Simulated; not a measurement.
# Lu2O6B2, RPBE: a self-consistent calculation at fixed positions

Program: an electronic-structure code (development build), plane waves with its own PAW datasets. The cell is disordered. It was generated, and needn't be a real material.

## Input

Lengths are in Å, energies in eV and positions fractional. Keys for the starting density, mixing and convergence are left out.

```yaml
crystal:
  lattice:
    - [4.567938, -0.462139, 0.203379]
    - [-0.154152, 5.335077, 0.016528]
    - [-0.022226, 0.147572, 5.18704]
  atoms:
    - { symbol: Lu, position: [0.686971, 0.712933, 0.092856] }
    - { symbol: Lu, position: [0.32554, 0.284438, 0.698819] }
    - { symbol: O, position: [0.179094, 0.610552, 0.331209] }
    - { symbol: O, position: [0.858702, 0.496608, 0.679254] }
    - { symbol: O, position: [0.219217, 0.877767, 0.979854] }
    - { symbol: O, position: [0.696544, 0.202528, 0.04484] }
    - { symbol: O, position: [0.039993, 0.384654, 0.106482] }
    - { symbol: O, position: [0.923191, 0.905244, 0.591452] }
    - { symbol: B, position: [0.163832, 0.091374, 0.249815] }
    - { symbol: B, position: [0.775789, 0.169105, 0.399318] }
kpoints:
  mp_grid: { grid: [4, 4, 4], shift: [0.0, 0.0, 0.0] }
magnetization:
  spin_polarized: false
scf:
  occupations: { method: cold, width: 0.0162 }
  lower_state_search: "off"
hamiltonian:
  pseudopotentials: { kind: paw }
  xc: rpbe
basis:
  ecutwfc: 420
```

## Result

- Free energy: -33208.0965 eV per cell, -3320.8097 eV per atom (its zero depends on the PAW datasets)
- Energy extrapolated to zero smearing: -33208.0964 eV per cell
- Valence electrons: 92
- k-points at the start of the run: 36
- Spin: not polarised

Electrons near each atom are the smooth valence density's integral over a sphere (radii in Å: Lu 1.40, O 0.95, B 1.15). The spheres may overlap, only waves up to 11 Å⁻¹ are summed, and the values aren't ionic charges.

| Atom | Electrons |
|---|---|
| Lu 1 | 22.54 |
| Lu 2 | 22.66 |
| O 3 | 5.45 |
| O 4 | 5.42 |
| O 5 | 5.54 |
| O 6 | 5.52 |
| O 7 | 5.49 |
| O 8 | 5.38 |
| B 9 | 2.38 |
| B 10 | 2.36 |

Long-wave Fourier components of the smooth valence density, as the integral over the cell of the density times exp(-iG·r), in electrons:

| h k l | d, Å | Re | Im |
|---|---|---|---|
| 0 1 0 | 5.289 | -10.2 | -1.78 |
| 0 0 1 | 5.182 | 14.5 | 4.07 |
| 1 0 0 | 4.553 | -1.32 | 1.09 |
| 0 1 1 | 3.772 | 23.6 | 15.3 |
| 1 -1 0 | 3.697 | 24.0 | -4.29 |
| 0 1 -1 | 3.635 | -23.9 | 14.8 |
| 1 0 1 | 3.493 | 10.9 | 11.8 |
| 1 0 -1 | 3.352 | -23.1 | 19.2 |
| 1 1 0 | 3.248 | -23.1 | 3.02 |
| 1 -1 1 | 3.021 | 13.8 | 14.7 |
| 1 -1 -1 | 2.998 | -12.7 | -8.56 |
| 1 1 1 | 2.819 | -16.8 | -22.6 |
| 1 1 -1 | 2.689 | 6.37 | -10.9 |
| 0 2 0 | 2.644 | -25.2 | 3.48 |

This state isn't known to be the ground state.
